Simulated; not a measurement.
# IrZnCu4La4, PBE: a self-consistent calculation at fixed positions

Program: an electronic-structure code (development build), plane waves with its own PAW datasets. The cell is a crystal's, with a point defect. It was generated, and needn't be a real material.

## Input

Lengths are in Å, energies in eV and positions fractional. Keys for the starting density, mixing and convergence are left out.

```yaml
crystal:
  lattice:
    - [7.591489, 0.002504, -0.000578]
    - [0.002504, 7.591216, -0.001032]
    - [-0.000296, -0.000529, 3.89257]
  atoms:
    - { symbol: Ir, position: [0.007806, 0.004688, 0.028665] }
    - { symbol: Zn, position: [0.508187, 0.495081, 0.007876] }
    - { symbol: Cu, position: [0.392941, 0.878088, 0.973854] }
    - { symbol: Cu, position: [0.110455, 0.394904, 0.987137] }
    - { symbol: Cu, position: [0.611507, 0.108485, 0.002112] }
    - { symbol: Cu, position: [0.887719, 0.614465, 0.023216] }
    - { symbol: La, position: [0.180128, 0.685303, 0.503707] }
    - { symbol: La, position: [0.331357, 0.177265, 0.493195] }
    - { symbol: La, position: [0.814079, 0.314793, 0.526211] }
    - { symbol: La, position: [0.674134, 0.838293, 0.510867] }
kpoints:
  mp_grid: { grid: [3, 3, 5], shift: [0.0, 0.0, 0.5] }
magnetization:
  spin_polarized: false
scf:
  occupations: { method: fermi_dirac }
  lower_state_search: "off"
hamiltonian:
  pseudopotentials: { kind: paw }
  xc: pbe
basis:
  ecutwfc: 420
```

## Result

- Free energy: -66757.0775 eV per cell, -6675.7077 eV per atom (its zero depends on the PAW datasets)
- Energy extrapolated to zero smearing: -66756.9632 eV per cell
- Valence electrons: 149
- k-points at the start of the run: 23
- Spin: not polarised

Electrons near each atom are the smooth valence density's integral over a sphere (radii in Å: Ir 1.40, Zn 1.40, Cu 1.40, La 1.40). The spheres may overlap, only waves up to 11 Å⁻¹ are summed, and the values aren't ionic charges.

| Atom | Electrons |
|---|---|
| Ir 1 | 15.68 |
| Zn 2 | 11.10 |
| Cu 3 | 18.64 |
| Cu 4 | 18.55 |
| Cu 5 | 18.69 |
| Cu 6 | 18.54 |
| La 7 | 8.22 |
| La 8 | 8.22 |
| La 9 | 8.24 |
| La 10 | 8.25 |

Long-wave Fourier components of the smooth valence density, as its integral over the cell times exp(-iG·r), in electrons:

| h k l | d, Å | Re | Im |
|---|---|---|---|
| 1 0 0 | 7.591 | 2.87 | 0.65 |
| 0 1 0 | 7.591 | 5.20 | 0.73 |
| 1 1 0 | 5.370 | -20.3 | 0.53 |
| 1 -1 0 | 5.366 | -23.0 | 0.56 |
| 0 0 1 | 3.893 | 62.6 | -0.07 |
| 2 0 0 | 3.796 | 19.6 | -2.36 |
| 0 2 0 | 3.796 | 18.0 | 0.43 |
| 0 1 -1 | 3.464 | -0.03 | 0.54 |
| 1 0 -1 | 3.464 | -0.31 | 4.21 |
| 1 0 1 | 3.464 | 5.22 | -3.50 |
| 0 1 1 | 3.463 | 0.87 | 1.53 |
| 2 1 0 | 3.396 | -22.9 | -0.62 |
| 1 2 0 | 3.396 | 28.4 | -1.03 |
| 2 -1 0 | 3.394 | 28.0 | -0.95 |

This state isn't known to be the ground state.
